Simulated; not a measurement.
# OsEu, a composed functional: a self-consistent calculation at fixed positions

Program: an electronic-structure code (development build), plane waves with its own PAW datasets. The cell is a known structure type with other elements put in, at an estimated volume. It was generated, and needn't be a real material.

## Input

Lengths are in Å, energies in eV and positions fractional. Keys for the starting density, mixing and convergence are left out.

```yaml
crystal:
  lattice:
    - [0.0, 2.68601234, 2.68601234]
    - [2.68601234, 0.0, 2.68601234]
    - [2.68601234, 2.68601234, 0.0]
  atoms:
    - { symbol: Os, position: [0.5, 0.5, 0.5], spin: 2.0 }
    - { symbol: Eu, position: [0.0, 0.0, 0.0], spin: -7.0 }
kpoints:
  mp_grid: { grid: [6, 6, 6], shift: [0, 0, 0] }
magnetization:
  spin_polarized: true
scf:
  occupations: { method: methfessel_paxton, width: 0.1432 }
hamiltonian:
  pseudopotentials: { kind: paw }
  xc:
    exchange: pbe
    correlation: pbe
    exx: [{ coeff: 0.356, omega: 0.628 }, { coeff: 0.119 }]
basis:
  ecutwfc: 420
```

## Result

- Free energy: -20150.5621 eV per cell, -10075.2811 eV per atom (its zero depends on the PAW datasets)
- Energy extrapolated to zero smearing: -20150.5628 eV per cell
- Valence electrons: 33
- k-points at the start of the run: 16
- Spin: collinear
- Total spin moment of the cell: about -5.0 μB

Electrons near each atom are the smooth valence density's integral over a sphere (radii in Å: Os 1.40, Eu 1.40). The spheres may overlap, only waves up to 11 Å⁻¹ are summed, and the values aren't ionic charges. The spin moments are the program's own, from other spheres that don't overlap.

| Atom | Electrons | Spin moment, μB |
|---|---|---|
| Os 1 | 15.13 | 1.18 |
| Eu 2 | 15.23 | -6.07 |

Long-wave Fourier components of the smooth valence density, as its integral over the cell times exp(-iG·r), in electrons:

| h k l | d, Å | Re | Im |
|---|---|---|---|
| 0 0 1 | 3.102 | 0.38 | 0.00 |
| 0 1 0 | 3.102 | 0.38 | 0.00 |
| 1 0 0 | 3.102 | 0.37 | 0.00 |
| 1 1 1 | 3.102 | 0.37 | 0.00 |
| 0 1 1 | 2.686 | 16.6 | 0.00 |
| 1 0 1 | 2.686 | 16.6 | 0.00 |
| 1 1 0 | 2.686 | 16.6 | 0.00 |
| 0 1 -1 | 1.899 | 9.87 | 0.00 |
| 1 0 -1 | 1.899 | 9.88 | 0.00 |
| 1 1 2 | 1.899 | 9.89 | 0.00 |
| 1 -1 0 | 1.899 | 9.89 | 0.00 |
| 1 2 1 | 1.899 | 9.88 | 0.00 |
| 2 1 1 | 1.899 | 9.87 | 0.00 |
| 0 1 2 | 1.620 | 0.62 | 0.00 |

This state isn't known to be the ground state.
